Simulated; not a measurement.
# ClLuO4Bi2, r2SCAN: a self-consistent calculation at fixed positions

Program: an electronic-structure code (development build), plane waves with its own PAW datasets. The cell is strained, with displaced atoms. It was generated, and needn't be a real material.

## Input

Lengths are in Å, energies in eV and positions fractional. Keys for the starting density, mixing and convergence are left out.

```yaml
crystal:
  lattice:
    - [3.937542, -0.059789, 0.010193]
    - [-0.059789, 3.856419, -0.071712]
    - [0.023612, -0.166113, 8.983726]
  atoms:
    - { symbol: Cl, position: [0.975493, 0.981617, 0.494895] }
    - { symbol: Lu, position: [0.016477, 0.041348, 0.011637] }
    - { symbol: O, position: [0.520572, 0.990424, 0.846093] }
    - { symbol: O, position: [0.031862, 0.481857, 0.86187] }
    - { symbol: O, position: [0.506492, 0.017158, 0.135075] }
    - { symbol: O, position: [0.033581, 0.508455, 0.143577] }
    - { symbol: Bi, position: [0.466978, 0.43092, 0.690316] }
    - { symbol: Bi, position: [0.577235, 0.51185, 0.29057] }
kpoints:
  mp_grid: { grid: [5, 5, 2], shift: [0.5, 0.5, 0.0] }
magnetization:
  spin_polarized: false
scf:
  occupations: { method: fermi_dirac }
  lower_state_search: "off"
hamiltonian:
  pseudopotentials: { kind: paw }
  xc: r2scan
basis:
  ecutwfc: 500
```

## Result

- Free energy: -42928.6077 eV per cell, -5366.0760 eV per atom (its zero depends on the PAW datasets)
- Energy extrapolated to zero smearing: -42928.6074 eV per cell
- Valence electrons: 86
- k-points at the start of the run: 26
- Spin: not polarised

Electrons near each atom are the smooth valence density's integral over a sphere (radii in Å: Cl 1.28, Lu 1.40, O 0.95, Bi 1.40). The spheres may overlap, only waves up to 11 Å⁻¹ are summed, and the values aren't ionic charges.

| Atom | Electrons |
|---|---|
| Cl 1 | 6.23 |
| Lu 2 | 23.01 |
| O 3 | 5.60 |
| O 4 | 5.62 |
| O 5 | 5.67 |
| O 6 | 5.71 |
| Bi 7 | 12.56 |
| Bi 8 | 12.58 |

Long-wave Fourier components of the smooth valence density, as its integral over the cell times exp(-iG·r), in electrons:

| h k l | d, Å | Re | Im |
|---|---|---|---|
| 0 0 1 | 8.979 | 23.4 | -2.06 |
| 0 0 2 | 4.489 | 3.55 | -4.89 |
| 1 0 0 | 3.936 | 5.67 | 0.02 |
| 0 1 0 | 3.853 | 4.93 | -8.34 |
| 1 0 1 | 3.611 | 25.3 | -6.26 |
| 1 0 -1 | 3.599 | 14.7 | -1.38 |
| 0 1 -1 | 3.589 | 15.2 | -4.61 |
| 0 1 1 | 3.494 | 22.7 | -4.30 |
| 0 0 3 | 2.993 | 9.50 | -2.86 |
| 0 1 -2 | 2.979 | 34.5 | -0.64 |
| 1 0 2 | 2.966 | 28.6 | -3.10 |
| 1 0 -2 | 2.953 | 35.4 | -2.97 |
| 0 1 2 | 2.872 | 27.2 | -3.58 |
| 1 -1 0 | 2.796 | 16.3 | 0.73 |

This state isn't known to be the ground state.
